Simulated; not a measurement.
# Pb2V2O6, PBE +U: a self-consistent calculation at fixed positions

Program: an electronic-structure code (development build), plane waves with its own PAW datasets. The cell matches entry 4004041 of the Crystallography Open Database, at 0.973 times its volume per atom.

## Input

Lengths are in Å, energies in eV and positions fractional. Keys for the starting density, mixing and convergence are left out.

```yaml
crystal:
  lattice:
    - [3.7683799, 3.7683799, 0.0]
    - [0.0, 3.7683799, 4.60720902]
    - [3.7683799, 0.0, 4.60720902]
  atoms:
    - { symbol: Pb, position: [0.0, 0.0, 0.0] }
    - { symbol: Pb, position: [0.5, 0.5, 0.5] }
    - { symbol: V, position: [0.21615, 0.28385, 0.28385], spin: 2.0 }
    - { symbol: V, position: [0.71615, 0.78385, 0.78385], spin: -2.0 }
    - { symbol: O, position: [0.39565, 0.10435, 0.10435] }
    - { symbol: O, position: [0.89565, 0.60435, 0.60435] }
    - { symbol: O, position: [0.40405, 0.59595, 0.09595] }
    - { symbol: O, position: [0.90405, 0.09595, 0.59595] }
    - { symbol: O, position: [0.40405, 0.09595, 0.59595] }
    - { symbol: O, position: [0.90405, 0.59595, 0.09595] }
kpoints:
  mp_grid: { grid: [4, 4, 4], shift: [0.0, 0.0, 0.0] }
magnetization:
  spin_polarized: true
scf:
  occupations: { method: gaussian, width: 0.017 }
hamiltonian:
  pseudopotentials: { kind: paw }
  xc: pbe
  hubbard:
    projectors: all-electron-ortho-atomic
    sites: [{ species: V, l: d, u_eff: 4.47 }]
basis:
  ecutwfc: 420
```

## Result

- Free energy: -33038.4720 eV per cell, -3303.8472 eV per atom (its zero depends on the PAW datasets)
- Energy extrapolated to zero smearing: -33038.4720 eV per cell
- Valence electrons: 90
- k-points at the start of the run: 13
- Spin: collinear
- Total spin moment of the cell: about 0.0 μB

Electrons near each atom are the smooth valence density's integral over a sphere (radii in Å: Pb 1.40, V 1.40, O 0.95). The spheres may overlap, only waves up to 11 Å⁻¹ are summed, and the values aren't ionic charges. The spin moments are the program's own, from other spheres that don't overlap.

| Atom | Electrons | Spin moment, μB |
|---|---|---|
| Pb 1 | 11.98 | 0.00 |
| Pb 2 | 11.98 | 0.00 |
| V 3 | 13.49 | 0.73 |
| V 4 | 13.49 | -0.73 |
| O 5 | 5.73 | -0.08 |
| O 6 | 5.73 | 0.08 |
| O 7 | 5.75 | 0.00 |
| O 8 | 5.75 | 0.00 |
| O 9 | 5.75 | 0.00 |
| O 10 | 5.75 | 0.00 |

Long-wave Fourier components of the smooth valence density, as its integral over the cell times exp(-iG·r), in electrons:

| h k l | d, Å | Re | Im |
|---|---|---|---|
| 0 1 1 | 4.607 | -3.16 | 18.1 |
| 1 1 0 | 3.768 | -10.5 | 0.00 |
| 1 0 1 | 3.768 | -10.5 | 0.00 |
| 1 2 1 | 2.917 | 26.9 | 1.86 |
| 1 -1 0 | 2.917 | 26.9 | -1.86 |
| 1 0 -1 | 2.917 | 26.9 | -1.86 |
| 1 1 2 | 2.917 | 26.9 | 1.86 |
| 0 1 -1 | 2.665 | 19.7 | 0.00 |
| 2 1 1 | 2.665 | 19.7 | 0.00 |
| 0 2 0 | 2.307 | 5.79 | -15.3 |
| 0 0 2 | 2.307 | 5.79 | -15.3 |
| 2 0 0 | 2.307 | 5.79 | 15.3 |
| 2 2 2 | 2.307 | 5.79 | -15.3 |
| 0 2 2 | 2.304 | 2.45 | -23.4 |

This state isn't known to be the ground state.
